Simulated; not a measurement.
# Mn3ZnN, PBE: a self-consistent calculation at fixed positions

Program: an electronic-structure code (development build), plane waves with its own PAW datasets. The cell is strained, with displaced atoms. It was generated, and needn't be a real material.

## Input

Lengths are in Å, energies in eV and positions fractional. Keys for the starting density, mixing and convergence are left out.

```yaml
crystal:
  lattice:
    - [3.764632, -0.000179, -0.000344]
    - [-0.000179, 3.765609, -0.000899]
    - [-0.000344, -0.000899, 3.766703]
  atoms:
    - { symbol: Mn, position: [0.051598, 0.451236, 0.481106] }
    - { symbol: Mn, position: [0.494212, 0.03215, 0.52672] }
    - { symbol: Mn, position: [0.487714, 0.503593, 0.964888] }
    - { symbol: Zn, position: [0.925133, 0.011229, 0.969495] }
    - { symbol: "N", position: [0.48741, 0.518048, 0.498283] }
kpoints:
  mp_grid: { grid: [5, 5, 5], shift: [0.0, 0.0, 0.0] }
magnetization:
  spin_polarized: false
scf:
  occupations: { method: cold, width: 0.0928 }
  lower_state_search: "off"
hamiltonian:
  pseudopotentials: { kind: paw }
  xc: pbe
basis:
  ecutwfc: 420
```

## Result

- Free energy: -15398.9246 eV per cell, -3079.7849 eV per atom (its zero depends on the PAW datasets)
- Energy extrapolated to zero smearing: -15398.9254 eV per cell
- Valence electrons: 62
- k-points at the start of the run: 63
- Spin: not polarised

Electrons near each atom are the smooth valence density's integral over a sphere (radii in Å: Mn 1.40, Zn 1.40, N 1.02). The spheres may overlap, only waves up to 11 Å⁻¹ are summed, and the values aren't ionic charges.

| Atom | Electrons |
|---|---|
| Mn 1 | 15.70 |
| Mn 2 | 15.53 |
| Mn 3 | 15.52 |
| Zn 4 | 11.73 |
| N 5 | 5.53 |

Long-wave Fourier components of the smooth valence density, as its integral over the cell times exp(-iG·r), in electrons:

| h k l | d, Å | Re | Im |
|---|---|---|---|
| 0 0 1 | 3.767 | -6.31 | 4.96 |
| 0 1 0 | 3.766 | -5.79 | -5.93 |
| 1 0 0 | 3.765 | -7.71 | -1.15 |
| 0 1 -1 | 2.664 | 1.03 | 2.09 |
| 1 0 -1 | 2.663 | 1.76 | 9.94 |
| 1 0 1 | 2.663 | 0.07 | 3.00 |
| 1 -1 0 | 2.663 | 2.13 | 9.05 |
| 0 1 1 | 2.662 | 1.11 | 6.21 |
| 1 1 0 | 2.662 | 0.71 | 5.32 |
| 1 1 -1 | 2.175 | 28.4 | -0.96 |
| 1 -1 1 | 2.174 | 25.5 | 3.19 |
| 1 -1 -1 | 2.174 | 25.4 | -1.43 |
| 1 1 1 | 2.174 | 26.7 | 4.18 |
| 0 0 2 | 1.883 | 27.2 | 4.66 |

This state isn't known to be the ground state.
